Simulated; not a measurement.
# SnCsCl3, r2SCAN50: a self-consistent calculation at fixed positions

Program: an electronic-structure code (development build), plane waves with its own PAW datasets. The cell is strained, with displaced atoms. It was generated, and needn't be a real material.

## Input

Lengths are in Å, energies in eV and positions fractional. Keys for the starting density, mixing and convergence are left out.

```yaml
crystal:
  lattice:
    - [5.489725, -0.024196, 0.020311]
    - [-0.024196, 5.53552, 0.011462]
    - [0.020311, 0.011462, 5.493906]
  atoms:
    - { symbol: Sn, position: [0.506365, 0.482094, 0.489021] }
    - { symbol: Cs, position: [0.005089, 0.023501, 0.985847] }
    - { symbol: Cl, position: [0.501989, 0.493713, 0.964085] }
    - { symbol: Cl, position: [0.011639, 0.502097, 0.503711] }
    - { symbol: Cl, position: [0.466147, 0.997808, 0.507806] }
kpoints:
  mp_grid: { grid: [2, 2, 2], shift: [0, 0, 0] }
magnetization:
  spin_polarized: false
scf:
  occupations: { method: fermi_dirac, width: 0.1391 }
hamiltonian:
  pseudopotentials: { kind: paw }
  xc: r2scan50
basis:
  ecutwfc: 500
```

## Result

The hybrid ran on the mesh above. Its free energy and density were then corrected to a 4×3×4 mesh, by adding the change that an r2SCAN run showed between the two meshes.

- Free energy: -14982.4918 eV per cell, -2996.4984 eV per atom (its zero depends on the PAW datasets)
- Valence electrons: 44
- k-points at the start of the run: 8
- Spin: not polarised

Electrons near each atom are the smooth valence density's integral over a sphere (radii in Å: Sn 1.40, Cs 1.40, Cl 1.28). The spheres may overlap, only waves up to 11 Å⁻¹ are summed, and the values aren't ionic charges.

| Atom | Electrons |
|---|---|
| Sn 1 | 11.97 |
| Cs 2 | 6.66 |
| Cl 3 | 6.25 |
| Cl 4 | 6.25 |
| Cl 5 | 6.24 |

Long-wave Fourier components of the smooth valence density, as the integral over the cell of the density times exp(-iG·r), in electrons:

| h k l | d, Å | Re | Im |
|---|---|---|---|
| 0 1 0 | 5.535 | -11.0 | -2.25 |
| 0 0 1 | 5.494 | -11.1 | 1.47 |
| 1 0 0 | 5.489 | -10.9 | -1.33 |
| 1 -1 0 | 3.915 | 9.40 | -1.86 |
| 0 1 1 | 3.908 | 9.44 | 0.25 |
| 1 0 1 | 3.898 | 9.47 | 0.79 |
| 0 1 -1 | 3.891 | 9.36 | -0.05 |
| 1 1 0 | 3.881 | 9.42 | -0.66 |
| 1 0 -1 | 3.869 | 9.25 | 0.94 |
| 1 -1 1 | 3.192 | 6.25 | 2.29 |
| 1 -1 -1 | 3.185 | 6.31 | 1.73 |
| 1 1 1 | 3.182 | 6.23 | -0.29 |
| 1 1 -1 | 3.158 | 5.92 | -0.81 |
| 0 2 0 | 2.768 | 19.1 | 1.19 |

This state isn't known to be the ground state.
